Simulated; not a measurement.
# F6SiBaRb4H4, LDA: a self-consistent calculation at fixed positions

Program: an electronic-structure code (development build), plane waves with its own PAW datasets. The cell is a stack of two films. It was generated, and needn't be a real material.

## Input

Lengths are in Å, energies in eV and positions fractional. Keys for the starting density, mixing and convergence are left out.

```yaml
crystal:
  lattice:
    - [5.518705, -0.001857, -0.001821]
    - [-0.33296, 4.577644, -0.000156]
    - [-0.004905, -0.000862, 14.85571]
  atoms:
    - { symbol: F, position: [0.56025, 0.38682, 0.116952] }
    - { symbol: F, position: [0.626441, 0.766807, 0.023449] }
    - { symbol: F, position: [0.236971, 0.716782, 0.118111] }
    - { symbol: F, position: [0.987089, 0.467101, 0.25546] }
    - { symbol: F, position: [0.309813, 0.137617, 0.257183] }
    - { symbol: F, position: [0.091218, 0.240655, 0.068219] }
    - { symbol: Si, position: [0.356955, 0.500262, 0.046497] }
    - { symbol: Ba, position: [0.774383, 0.926211, 0.186598] }
    - { symbol: Rb, position: [0.943229, 0.435334, 0.389484] }
    - { symbol: Rb, position: [0.444133, 0.934438, 0.555541] }
    - { symbol: Rb, position: [0.944336, 0.438431, 0.718525] }
    - { symbol: Rb, position: [0.450919, 0.931915, 0.881492] }
    - { symbol: H, position: [0.438605, 0.440621, 0.391124] }
    - { symbol: H, position: [0.943773, 0.932838, 0.552673] }
    - { symbol: H, position: [0.447832, 0.451458, 0.717034] }
    - { symbol: H, position: [0.944084, 0.934782, 0.880699] }
kpoints:
  mp_grid: { grid: [3, 4, 2], shift: [0.0, 0.0, 0.5] }
magnetization:
  spin_polarized: false
scf:
  occupations: { method: fermi_dirac }
  lower_state_search: "off"
hamiltonian:
  pseudopotentials: { kind: paw }
  xc: lda
basis:
  ecutwfc: 420
```

## Result

- Free energy: -23900.4102 eV per cell, -1493.7756 eV per atom (its zero depends on the PAW datasets)
- Energy extrapolated to zero smearing: -23900.2563 eV per cell
- Valence electrons: 96
- k-points at the start of the run: 12
- Spin: not polarised

Electrons near each atom are the smooth valence density's integral over a sphere (radii in Å: F 0.96, Si 1.40, Ba 1.40, Rb 1.40, H 0.66). The spheres may overlap, only waves up to 11 Å⁻¹ are summed, and the values aren't ionic charges.

| Atom | Electrons |
|---|---|
| F 1 | 6.78 |
| F 2 | 6.70 |
| F 3 | 6.76 |
| F 4 | 6.73 |
| F 5 | 6.54 |
| F 6 | 6.66 |
| Si 7 | 5.63 |
| Ba 8 | 7.28 |
| Rb 9 | 7.70 |
| Rb 10 | 7.44 |
| Rb 11 | 7.44 |
| Rb 12 | 7.48 |
| H 13 | 0.48 |
| H 14 | 0.55 |
| H 15 | 0.56 |
| H 16 | 0.52 |

Long-wave Fourier components of the smooth valence density, as its integral over the cell times exp(-iG·r), in electrons:

| h k l | d, Å | Re | Im |
|---|---|---|---|
| 0 0 1 | 14.856 | 18.9 | -24.0 |
| 0 0 2 | 7.428 | -3.59 | -18.7 |
| 1 0 0 | 5.504 | -0.88 | -3.68 |
| 1 0 -1 | 5.162 | -6.16 | 4.41 |
| 1 0 1 | 5.160 | -11.6 | -8.25 |
| 0 0 3 | 4.952 | -3.52 | -5.83 |
| 0 1 0 | 4.577 | -4.19 | -1.21 |
| 1 0 -2 | 4.424 | -12.1 | -4.61 |
| 1 0 2 | 4.421 | -16.4 | 3.36 |
| 0 1 -1 | 4.375 | 7.77 | -0.67 |
| 0 1 1 | 4.374 | -4.80 | 11.2 |
| 0 1 -2 | 3.897 | 5.39 | 8.69 |
| 0 1 2 | 3.897 | 9.05 | 11.8 |
| 0 0 4 | 3.714 | -1.14 | -8.35 |

This state isn't known to be the ground state.
